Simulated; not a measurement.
# LaS, a composed functional: a self-consistent calculation at fixed positions

Program: an electronic-structure code (development build), plane waves with its own PAW datasets. The cell matches entry 1538732 of the Crystallography Open Database, at 0.962 times its volume per atom.

## Input

Lengths are in Å, energies in eV and positions fractional. Keys for the starting density, mixing and convergence are left out.

```yaml
crystal:
  lattice:
    - [0.0, 2.85642797, 2.85642797]
    - [2.85642797, 0.0, 2.85642797]
    - [2.85642797, 2.85642797, 0.0]
  atoms:
    - { symbol: La, position: [0.0, 0.0, 0.0] }
    - { symbol: S, position: [0.5, 0.5, 0.5] }
kpoints:
  mp_grid: { grid: [6, 6, 6], shift: [0.0, 0.0, 0.0] }
magnetization:
  spin_polarized: false
scf:
  occupations: { method: fermi_dirac }
  lower_state_search: "off"
hamiltonian:
  pseudopotentials: { kind: paw }
  xc: { exchange: rpw86, correlation: lyp }
basis:
  ecutwfc: 420
```

## Result

- Free energy: -7222.7990 eV per cell, -3611.3995 eV per atom (its zero depends on the PAW datasets)
- Energy extrapolated to zero smearing: -7222.7875 eV per cell
- Valence electrons: 17
- k-points at the start of the run: 16
- Spin: not polarised

Electrons near each atom are the smooth valence density's integral over a sphere (radii in Å: La 1.40, S 1.32). The spheres may overlap, only waves up to 11 Å⁻¹ are summed, and the values aren't ionic charges.

| Atom | Electrons |
|---|---|
| La 1 | 8.34 |
| S 2 | 5.61 |

Long-wave Fourier components of the smooth valence density, as its integral over the cell times exp(-iG·r), in electrons:

| h k l | d, Å | Re | Im |
|---|---|---|---|
| 1 1 1 | 3.298 | 1.53 | 0.00 |
| 0 0 1 | 3.298 | 1.53 | 0.00 |
| 0 1 0 | 3.298 | 1.53 | 0.00 |
| 1 0 0 | 3.298 | 1.53 | 0.00 |
| 0 1 1 | 2.856 | 6.22 | 0.00 |
| 1 0 1 | 2.856 | 6.22 | 0.00 |
| 1 1 0 | 2.856 | 6.22 | 0.00 |
| 1 1 2 | 2.020 | 2.35 | 0.00 |
| 1 2 1 | 2.020 | 2.35 | 0.00 |
| 1 -1 0 | 2.020 | 2.35 | 0.00 |
| 2 1 1 | 2.020 | 2.35 | 0.00 |
| 0 1 -1 | 2.020 | 2.35 | 0.00 |
| 1 0 -1 | 2.020 | 2.35 | 0.00 |
| 2 2 1 | 1.722 | 0.38 | 0.00 |

This state isn't known to be the ground state.
